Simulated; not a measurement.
# B2Na6S6, revPBE: a self-consistent calculation at fixed positions

Program: an electronic-structure code (development build), plane waves with its own PAW datasets. The cell is a slab in vacuum. It was generated, and needn't be a real material.

## Input

Lengths are in Å, energies in eV and positions fractional. Keys for the starting density, mixing and convergence are left out.

```yaml
crystal:
  lattice:
    - [8.426708, 0.0, 0.0]
    - [0.093223, -7.095454, 0.0]
    - [0.0, 0.0, 21.15029041]
  atoms:
    - { symbol: B, position: [0.446155, 0.265867, 0.59646426] }
    - { symbol: B, position: [0.064323, 0.9417, 0.52376331] }
    - { symbol: Na, position: [0.387707, 0.099021, 0.48206552] }
    - { symbol: Na, position: [0.974819, 0.161831, 0.40188574] }
    - { symbol: Na, position: [0.426315, 0.604161, 0.40886084] }
    - { symbol: Na, position: [0.851383, 0.565837, 0.49521334] }
    - { symbol: S, position: [0.527908, 0.38101, 0.53703122] }
    - { symbol: S, position: [0.949351, 0.774704, 0.58977689] }
    - { symbol: Na, position: [0.718611, 0.134989, 0.57274734] }
    - { symbol: Na, position: [0.22937, 0.623029, 0.57235122] }
    - { symbol: S, position: [0.712616, 0.904501, 0.42365399] }
    - { symbol: S, position: [0.430198, 0.031764, 0.59811427] }
    - { symbol: S, position: [0.158456, 0.850284, 0.44782162] }
    - { symbol: S, position: [0.053313, 0.211704, 0.51616907] }
kpoints:
  mp_grid: { grid: [2, 3, 1], shift: [0.0, 0.5, 0.0] }
magnetization:
  spin_polarized: false
scf:
  occupations: { method: gaussian, width: 0.0496 }
  lower_state_search: "off"
hamiltonian:
  pseudopotentials: { kind: paw }
  xc: revpbe
efield:
  axis: 3
  dipole_correction: true
basis:
  ecutwfc: 420
```

## Result

- Free energy: -14677.5434 eV per cell, -1048.3960 eV per atom (its zero depends on the PAW datasets)
- Energy extrapolated to zero smearing: -14677.5434 eV per cell
- Valence electrons: 96
- k-points at the start of the run: 4
- Spin: not polarised

Electrons near each atom are the smooth valence density's integral over a sphere (radii in Å: B 1.15, Na 1.40, S 1.32). The spheres may overlap, only waves up to 11 Å⁻¹ are summed, and the values aren't ionic charges.

| Atom | Electrons |
|---|---|
| B 1 | 3.42 |
| B 2 | 2.76 |
| Na 3 | 8.38 |
| Na 4 | 8.27 |
| Na 5 | 8.11 |
| Na 6 | 8.22 |
| S 7 | 5.68 |
| S 8 | 5.28 |
| Na 9 | 8.34 |
| Na 10 | 8.21 |
| S 11 | 5.09 |
| S 12 | 5.60 |
| S 13 | 5.42 |
| S 14 | 5.42 |

Long-wave Fourier components of the smooth valence density, as its integral over the cell times exp(-iG·r), in electrons:

| h k l | d, Å | Re | Im |
|---|---|---|---|
| 0 0 1 | 21.150 | -86.2 | 2.70 |
| 0 0 2 | 10.575 | 60.6 | -4.63 |
| 1 0 0 | 8.426 | 0.70 | -3.51 |
| 1 0 1 | 7.828 | -0.48 | 0.81 |
| 1 0 -1 | 7.828 | -1.63 | 5.64 |
| 0 1 0 | 7.096 | 10.2 | -2.32 |
| 0 0 3 | 7.050 | -28.4 | 5.54 |
| 0 1 1 | 6.727 | -6.72 | 2.45 |
| 0 1 -1 | 6.727 | -10.3 | 2.57 |
| 1 0 2 | 6.590 | 1.46 | 1.14 |
| 1 0 -2 | 6.590 | 2.38 | -6.01 |
| 0 1 2 | 5.892 | 0.73 | -2.26 |
| 0 1 -2 | 5.892 | 7.60 | -3.76 |
| 1 1 0 | 5.463 | 8.25 | 7.27 |

This state isn't known to be the ground state.
